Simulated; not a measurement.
# NiMn3N, PBE: a self-consistent calculation at fixed positions

Program: an electronic-structure code (development build), plane waves with its own PAW datasets. The cell is strained, with displaced atoms. It was generated, and needn't be a real material.

## Input

Lengths are in Å, energies in eV and positions fractional. Keys for the starting density, mixing and convergence are left out.

```yaml
crystal:
  lattice:
    - [3.89152, 0.017804, 0.095769]
    - [0.017804, 3.983602, 0.075385]
    - [0.095769, 0.075385, 3.997311]
  atoms:
    - { symbol: Ni, position: [0.934813, 0.972965, 0.011723] }
    - { symbol: Mn, position: [0.947099, 0.491945, 0.515534] }
    - { symbol: Mn, position: [0.481374, 0.997395, 0.529924] }
    - { symbol: Mn, position: [0.508813, 0.575233, 0.066544] }
    - { symbol: "N", position: [0.526868, 0.461279, 0.479652] }
kpoints:
  mp_grid: { grid: [5, 5, 5], shift: [0.0, 0.5, 0.0] }
magnetization:
  spin_polarized: false
scf:
  occupations: { method: fermi_dirac }
  lower_state_search: "off"
hamiltonian:
  pseudopotentials: { kind: paw }
  xc: pbe
basis:
  ecutwfc: 420
```

## Result

- Free energy: -17918.2388 eV per cell, -3583.6478 eV per atom (its zero depends on the PAW datasets)
- Energy extrapolated to zero smearing: -17918.0943 eV per cell
- Valence electrons: 68
- k-points at the start of the run: 63
- Spin: not polarised

Electrons near each atom are the smooth valence density's integral over a sphere (radii in Å: Ni 1.38, Mn 1.40, N 1.02). The spheres may overlap, only waves up to 11 Å⁻¹ are summed, and the values aren't ionic charges.

| Atom | Electrons |
|---|---|
| Ni 1 | 17.49 |
| Mn 2 | 15.25 |
| Mn 3 | 14.83 |
| Mn 4 | 15.21 |
| N 5 | 5.39 |

Long-wave Fourier components of the smooth valence density, as the integral over the cell of the density times exp(-iG·r), in electrons:

| h k l | d, Å | Re | Im |
|---|---|---|---|
| 0 0 1 | 3.992 | -1.48 | -3.12 |
| 0 1 0 | 3.981 | 0.55 | 6.71 |
| 1 0 0 | 3.888 | -2.37 | 9.89 |
| 0 1 1 | 2.873 | 10.0 | 11.7 |
| 1 0 1 | 2.855 | 6.98 | 5.79 |
| 1 1 0 | 2.792 | 3.56 | -2.65 |
| 1 -1 0 | 2.771 | 5.21 | 2.04 |
| 0 1 -1 | 2.768 | 5.94 | 3.48 |
| 1 0 -1 | 2.720 | 5.71 | 0.41 |
| 1 1 1 | 2.357 | 29.8 | 0.11 |
| 1 -1 1 | 2.285 | 34.1 | 3.45 |
| 1 -1 -1 | 2.267 | 30.2 | 16.7 |
| 1 1 -1 | 2.225 | 29.9 | 12.6 |
| 0 0 2 | 1.996 | 31.5 | -10.7 |

This state isn't known to be the ground state. Spin polarisation was switched off, and a magnetic state may lie much lower.
